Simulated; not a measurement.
# HgSe2Rh2, r2SCAN0: a self-consistent calculation at fixed positions

Program: an electronic-structure code (development build), plane waves with its own PAW datasets. The cell is a known structure type with other elements put in, at an estimated volume. It was generated, and needn't be a real material.

## Input

Lengths are in Å, energies in eV and positions fractional. Keys for the starting density, mixing and convergence are left out.

```yaml
crystal:
  lattice:
    - [0.0, 3.850613, 0.0]
    - [3.850613, 0.0, 0.0]
    - [1.925306, 1.925306, -6.753748]
  atoms:
    - { symbol: Hg, position: [0.0, 0.0, 0.0] }
    - { symbol: Se, position: [0.3537, 0.3537, 0.2926] }
    - { symbol: Se, position: [0.6463, 0.6463, 0.7074] }
    - { symbol: Rh, position: [0.75, 0.25, 0.5] }
    - { symbol: Rh, position: [0.25, 0.75, 0.5] }
kpoints:
  mp_grid: { grid: [3, 3, 2], shift: [0, 0, 0] }
magnetization:
  spin_polarized: false
scf:
  occupations: { method: fermi_dirac, width: 0.0375 }
hamiltonian:
  pseudopotentials: { kind: paw }
  xc: r2scan0
basis:
  ecutwfc: 500
```

## Result

The hybrid ran on the mesh above. Its free energy and density were then corrected to a 5×5×3 mesh, by adding the change that an r2SCAN run showed between the two meshes.

- Free energy: -37608.1628 eV per cell, -7521.6326 eV per atom (its zero depends on the PAW datasets)
- Valence electrons: 86
- k-points at the start of the run: 8
- Spin: not polarised

Electrons near each atom are the smooth valence density's integral over a sphere (radii in Å: Hg 1.40, Se 1.40, Rh 1.40). The spheres may overlap, only waves up to 11 Å⁻¹ are summed, and the values aren't ionic charges.

| Atom | Electrons |
|---|---|
| Hg 1 | 18.51 |
| Se 2 | 15.38 |
| Se 3 | 15.38 |
| Rh 4 | 16.68 |
| Rh 5 | 16.68 |

Long-wave Fourier components of the smooth valence density, as its integral over the cell times exp(-iG·r), in electrons:

| h k l | d, Å | Re | Im |
|---|---|---|---|
| 0 0 1 | 6.754 | -20.4 | 0.00 |
| 0 1 0 | 3.703 | -0.17 | 0.00 |
| 1 0 0 | 3.703 | -0.17 | 0.00 |
| 0 1 1 | 3.703 | -0.17 | 0.00 |
| 1 0 1 | 3.703 | -0.17 | 0.00 |
| 0 0 2 | 3.377 | 17.2 | 0.00 |
| 0 1 2 | 2.926 | 32.0 | 0.00 |
| 0 1 -1 | 2.926 | 32.0 | 0.00 |
| 1 0 2 | 2.926 | 32.0 | 0.00 |
| 1 0 -1 | 2.926 | 32.0 | 0.00 |
| 1 1 1 | 2.723 | 12.2 | 0.00 |
| 1 -1 0 | 2.723 | 12.1 | 0.00 |
| 1 1 0 | 2.525 | 23.8 | 0.00 |
| 1 1 2 | 2.525 | 23.8 | 0.00 |

This state isn't known to be the ground state.
